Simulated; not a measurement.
# Cd2Ti2O6, BLYP: a self-consistent calculation at fixed positions

Program: an electronic-structure code (development build), plane waves with its own PAW datasets. The cell matches entry 1010902 of the Crystallography Open Database, at 1.012 times its volume per atom.

## Input

Lengths are in Å, energies in eV and positions fractional. Keys for the starting density, mixing and convergence are left out.

```yaml
crystal:
  lattice:
    - [3.76521319, 0.0, 3.76521319]
    - [0.0, 3.76521319, 0.0]
    - [3.76521319, 0.0, -3.76521319]
  atoms:
    - { symbol: Cd, position: [0.0, 0.0, 0.0] }
    - { symbol: Cd, position: [0.5, 0.0, 0.5] }
    - { symbol: Ti, position: [0.0, 0.5, 0.5], spin: -0.59 }
    - { symbol: Ti, position: [0.5, 0.5, 0.0], spin: -0.59 }
    - { symbol: O, position: [0.25, 0.0, 0.75] }
    - { symbol: O, position: [0.75, 0.0, 0.25] }
    - { symbol: O, position: [0.25, 0.0, 0.25] }
    - { symbol: O, position: [0.75, 0.0, 0.75] }
    - { symbol: O, position: [0.0, 0.5, 0.0] }
    - { symbol: O, position: [0.5, 0.5, 0.5] }
kpoints:
  mp_grid: { grid: [4, 5, 4], shift: [0.0, 0.5, 0.0] }
magnetization:
  spin_polarized: true
scf:
  occupations: { method: gaussian, width: 0.1564 }
hamiltonian:
  pseudopotentials: { kind: paw }
  xc: blyp
basis:
  ecutwfc: 420
```

## Result

- Free energy: -24952.5120 eV per cell, -2495.2512 eV per atom (its zero depends on the PAW datasets)
- Valence electrons: 100
- Spin: collinear
- Total spin moment of the cell: about -2.7 μB

Electrons near each atom are the smooth valence density's integral over a sphere (radii in Å: Cd 1.40, Ti 1.40, O 0.95). The spheres may overlap, only waves up to 11 Å⁻¹ are summed, and the values aren't ionic charges. The spin moments are the program's own, from other spheres that don't overlap.

| Atom | Electrons | Spin moment, μB |
|---|---|---|
| Cd 1 | 20.81 | 0.00 |
| Cd 2 | 20.81 | 0.00 |
| Ti 3 | 10.29 | -1.26 |
| Ti 4 | 10.29 | -1.26 |
| O 5 | 5.81 | 0.02 |
| O 6 | 5.81 | 0.02 |
| O 7 | 5.81 | 0.02 |
| O 8 | 5.81 | 0.02 |
| O 9 | 5.80 | 0.03 |
| O 10 | 5.80 | 0.03 |

Long-wave Fourier components of the smooth valence density, as the integral over the cell of the density times exp(-iG·r), in electrons:

| h k l | d, Å | Re | Im |
|---|---|---|---|
| 0 1 0 | 3.765 | 23.8 | 0.00 |
| 1 0 1 | 3.765 | 23.7 | 0.00 |
| 1 0 -1 | 3.765 | 23.7 | 0.00 |
| 0 0 2 | 2.662 | 29.3 | 0.00 |
| 1 1 1 | 2.662 | 29.3 | 0.00 |
| 1 1 -1 | 2.662 | 29.3 | 0.00 |
| 1 -1 1 | 2.662 | 29.3 | 0.00 |
| 1 -1 -1 | 2.662 | 29.3 | 0.00 |
| 2 0 0 | 2.662 | 29.3 | 0.00 |
| 0 1 2 | 2.174 | -10.7 | 0.00 |
| 0 1 -2 | 2.174 | -10.7 | 0.00 |
| 2 1 0 | 2.174 | -10.7 | 0.00 |
| 2 -1 0 | 2.174 | -10.7 | 0.00 |
| 0 2 0 | 1.883 | 43.1 | 0.00 |

This state isn't known to be the ground state.
